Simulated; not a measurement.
# Ir3CeB2, PBE +U: a self-consistent calculation at fixed positions

Program: an electronic-structure code (development build), plane waves with its own PAW datasets. The cell is a known structure type with other elements put in, at an estimated volume. It was generated, and needn't be a real material.

## Input

Lengths are in Å, energies in eV and positions fractional. Keys for the starting density, mixing and convergence are left out.

```yaml
crystal:
  lattice:
    - [2.74620353, 4.75656154, 0.0]
    - [-2.74620353, 4.75656154, 0.0]
    - [0.0, 0.0, 3.09291225]
  atoms:
    - { symbol: Ir, position: [0.5, 0.5, 0.5], spin: 1.0 }
    - { symbol: Ir, position: [0.5, 0.0, 0.5], spin: -1.0 }
    - { symbol: Ir, position: [0.0, 0.5, 0.5], spin: 1.0 }
    - { symbol: Ce, position: [0.0, 0.0, 0.0], spin: -1.0 }
    - { symbol: B, position: [0.3333, 0.3334, 0.0] }
    - { symbol: B, position: [0.6666, 0.6667, 0.0] }
kpoints:
  mp_grid: { grid: [4, 4, 6], shift: [0.0, 0.0, 0.0] }
magnetization:
  spin_polarized: true
scf:
  occupations: { method: fermi_dirac }
hamiltonian:
  pseudopotentials: { kind: paw }
  xc: pbe
  hubbard: { projectors: atomic, sites: [{ species: Ce, l: f, u_eff: 5.89 }] }
basis:
  ecutwfc: 420
```

## Result

- Free energy: -42695.8583 eV per cell, -7115.9764 eV per atom (its zero depends on the PAW datasets)
- Energy extrapolated to zero smearing: -42695.8140 eV per cell
- Valence electrons: 69
- k-points at the start of the run: 52 (the crystal's symmetry wasn't imposed)
- Spin: collinear
- Total spin moment of the cell: about -1.1 μB

Electrons near each atom are the smooth valence density's integral over a sphere (radii in Å: Ir 1.40, Ce 1.40, B 1.15). The spheres may overlap, only waves up to 11 Å⁻¹ are summed, and the values aren't ionic charges. The spin moments are the program's own, from other spheres that don't overlap.

| Atom | Electrons | Spin moment, μB |
|---|---|---|
| Ir 1 | 16.36 | 0.01 |
| Ir 2 | 16.36 | 0.01 |
| Ir 3 | 16.36 | 0.01 |
| Ce 4 | 9.49 | -1.05 |
| B 5 | 3.20 | 0.01 |
| B 6 | 3.20 | 0.01 |

Eigenvalues of the Hubbard occupation matrices (spin up; spin down):

- Ce 4 4f: 0.01 0.01 0.01 0.01 0.02 0.02 0.02; 0.01 0.01 0.01 0.02 0.02 0.02 0.98

Long-wave Fourier components of the smooth valence density, as its integral over the cell times exp(-iG·r), in electrons:

| h k l | d, Å | Re | Im |
|---|---|---|---|
| 0 1 0 | 4.757 | -7.78 | 0.00 |
| 1 0 0 | 4.757 | -7.78 | 0.00 |
| 1 1 0 | 4.757 | -7.78 | 0.00 |
| 0 0 1 | 3.093 | -23.0 | 0.00 |
| 1 -1 0 | 2.746 | -3.03 | 0.00 |
| 1 2 0 | 2.746 | -3.03 | 0.00 |
| 2 1 0 | 2.746 | -3.03 | 0.00 |
| 0 1 1 | 2.593 | 10.8 | 0.00 |
| 0 1 -1 | 2.593 | 10.8 | 0.00 |
| 1 0 1 | 2.593 | 10.8 | 0.00 |
| 1 0 -1 | 2.593 | 10.8 | 0.00 |
| 1 1 1 | 2.593 | 10.8 | 0.00 |
| 1 1 -1 | 2.593 | 10.8 | 0.00 |
| 0 2 0 | 2.378 | 24.4 | 0.00 |

This state isn't known to be the ground state. An open f shell has many self-consistent states, and a run often ends in a higher one.
